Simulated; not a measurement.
# Mg2Cu4O6, PBE: a self-consistent calculation at fixed positions

Program: an electronic-structure code (development build), plane waves with its own PAW datasets. The cell is a slab in vacuum. It was generated, and needn't be a real material.

## Input

Lengths are in Å, energies in eV and positions fractional. Keys for the starting density, mixing and convergence are left out.

```yaml
crystal:
  lattice:
    - [3.240128, 0.0, 0.0]
    - [-0.215302, 4.078146, 0.0]
    - [0.0, 0.0, 20.244942]
  atoms:
    - { symbol: Mg, position: [0.281745, 0.326765, 0.259882] }
    - { symbol: Mg, position: [0.69884, 0.758326, 0.039997] }
    - { symbol: Cu, position: [0.80998, 0.796566, 0.208346] }
    - { symbol: Cu, position: [0.746964, 0.774449, 0.356683] }
    - { symbol: Cu, position: [0.207747, 0.284629, 0.11652] }
    - { symbol: Cu, position: [0.114975, 0.300563, 0.428836] }
    - { symbol: O, position: [0.340271, 0.728225, 0.264451] }
    - { symbol: O, position: [0.527711, 0.192309, 0.045974] }
    - { symbol: O, position: [0.745561, 0.254906, 0.19786] }
    - { symbol: O, position: [0.812856, 0.362073, 0.343149] }
    - { symbol: O, position: [0.107156, 0.762365, 0.108171] }
    - { symbol: O, position: [0.025322, 0.764347, 0.440804] }
kpoints:
  mp_grid: { grid: [6, 5, 1], shift: [0.0, 0.5, 0.0] }
magnetization:
  spin_polarized: false
scf:
  occupations: { method: fermi_dirac }
  lower_state_search: "off"
hamiltonian:
  pseudopotentials: { kind: paw }
  xc: pbe
basis:
  ecutwfc: 420
```

## Result

- Free energy: -33746.3048 eV per cell, -2812.1921 eV per atom (its zero depends on the PAW datasets)
- Energy extrapolated to zero smearing: -33746.1659 eV per cell
- Valence electrons: 132
- k-points at the start of the run: 16
- Spin: not polarised

Electrons near each atom are the smooth valence density's integral over a sphere (radii in Å: Mg 1.40, Cu 1.40, O 0.95). The spheres may overlap, only waves up to 11 Å⁻¹ are summed, and the values aren't ionic charges.

| Atom | Electrons |
|---|---|
| Mg 1 | 10.43 |
| Mg 2 | 9.51 |
| Cu 3 | 18.97 |
| Cu 4 | 19.03 |
| Cu 5 | 18.87 |
| Cu 6 | 18.41 |
| O 7 | 5.77 |
| O 8 | 5.65 |
| O 9 | 5.67 |
| O 10 | 5.67 |
| O 11 | 5.63 |
| O 12 | 5.50 |

Long-wave Fourier components of the smooth valence density, as its integral over the cell times exp(-iG·r), in electrons:

| h k l | d, Å | Re | Im |
|---|---|---|---|
| 0 0 1 | 20.245 | 1.99 | -90.3 |
| 0 0 2 | 10.123 | -10.0 | -0.84 |
| 0 0 3 | 6.748 | -1.72 | -31.1 |
| 0 0 4 | 5.061 | -13.8 | 8.33 |
| 0 1 0 | 4.078 | -6.19 | 2.54 |
| 0 0 5 | 4.049 | 13.7 | -16.5 |
| 0 1 1 | 3.998 | 11.7 | 3.03 |
| 0 1 -1 | 3.998 | -0.08 | -5.76 |
| 0 1 2 | 3.783 | -7.98 | -18.0 |
| 0 1 -2 | 3.783 | 8.18 | -7.71 |
| 0 1 3 | 3.490 | -16.7 | 17.3 |
| 0 1 -3 | 3.490 | 15.3 | 10.2 |
| 0 0 6 | 3.374 | -19.7 | -11.4 |
| 1 0 0 | 3.236 | 19.2 | 6.45 |

This state isn't known to be the ground state.
